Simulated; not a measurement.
# KBr, PBE: a self-consistent calculation at fixed positions

Program: an electronic-structure code (development build), plane waves with its own PAW datasets. The cell is a crystal's, with a point defect. It was generated, and needn't be a real material.

## Input

Lengths are in Å, energies in eV and positions fractional. Keys for the starting density, mixing and convergence are left out.

```yaml
crystal:
  lattice:
    - [0.007417, 3.189005, 3.181513]
    - [3.174318, -0.016031, 3.204961]
    - [3.159728, 3.197863, -0.001441]
  atoms:
    - { symbol: K, position: [0.967022, 0.007952, 0.0932] }
    - { symbol: Br, position: [0.557902, 0.458288, 0.465657] }
kpoints:
  mp_grid: { grid: [5, 5, 5], shift: [0.5, 0.0, 0.5] }
magnetization:
  spin_polarized: false
scf:
  occupations: { method: fermi_dirac }
  lower_state_search: "off"
hamiltonian:
  pseudopotentials: { kind: paw }
  xc: pbe
basis:
  ecutwfc: 420
```

## Result

- Free energy: -4323.9180 eV per cell, -2161.9590 eV per atom (its zero depends on the PAW datasets)
- Energy extrapolated to zero smearing: -4323.9180 eV per cell
- Valence electrons: 16
- k-points at the start of the run: 63
- Spin: not polarised

Electrons near each atom are the smooth valence density's integral over a sphere (radii in Å: K 1.40, Br 1.40). The spheres may overlap, only waves up to 11 Å⁻¹ are summed, and the values aren't ionic charges.

| Atom | Electrons |
|---|---|
| K 1 | 7.93 |
| Br 2 | 6.18 |

Long-wave Fourier components of the smooth valence density, as its integral over the cell times exp(-iG·r), in electrons:

| h k l | d, Å | Re | Im |
|---|---|---|---|
| 0 1 0 | 3.700 | 2.05 | -1.34 |
| 0 0 1 | 3.677 | 1.04 | -4.14 |
| 1 1 1 | 3.675 | 1.42 | -2.92 |
| 1 0 0 | 3.664 | 2.07 | 2.63 |
| 1 0 1 | 3.201 | 8.23 | -2.46 |
| 1 1 0 | 3.194 | 8.54 | 0.50 |
| 0 1 1 | 3.163 | 7.12 | -1.63 |
| 0 1 -1 | 2.270 | 4.50 | 1.93 |
| 1 2 1 | 2.255 | 4.42 | -1.16 |
| 1 -1 0 | 2.253 | 4.54 | 0.14 |
| 2 1 1 | 2.252 | 4.80 | -1.12 |
| 1 1 2 | 2.248 | 3.13 | -2.62 |
| 1 0 -1 | 2.240 | 3.58 | 1.84 |
| 1 -1 1 | 1.935 | 2.07 | -0.65 |

This state isn't known to be the ground state.
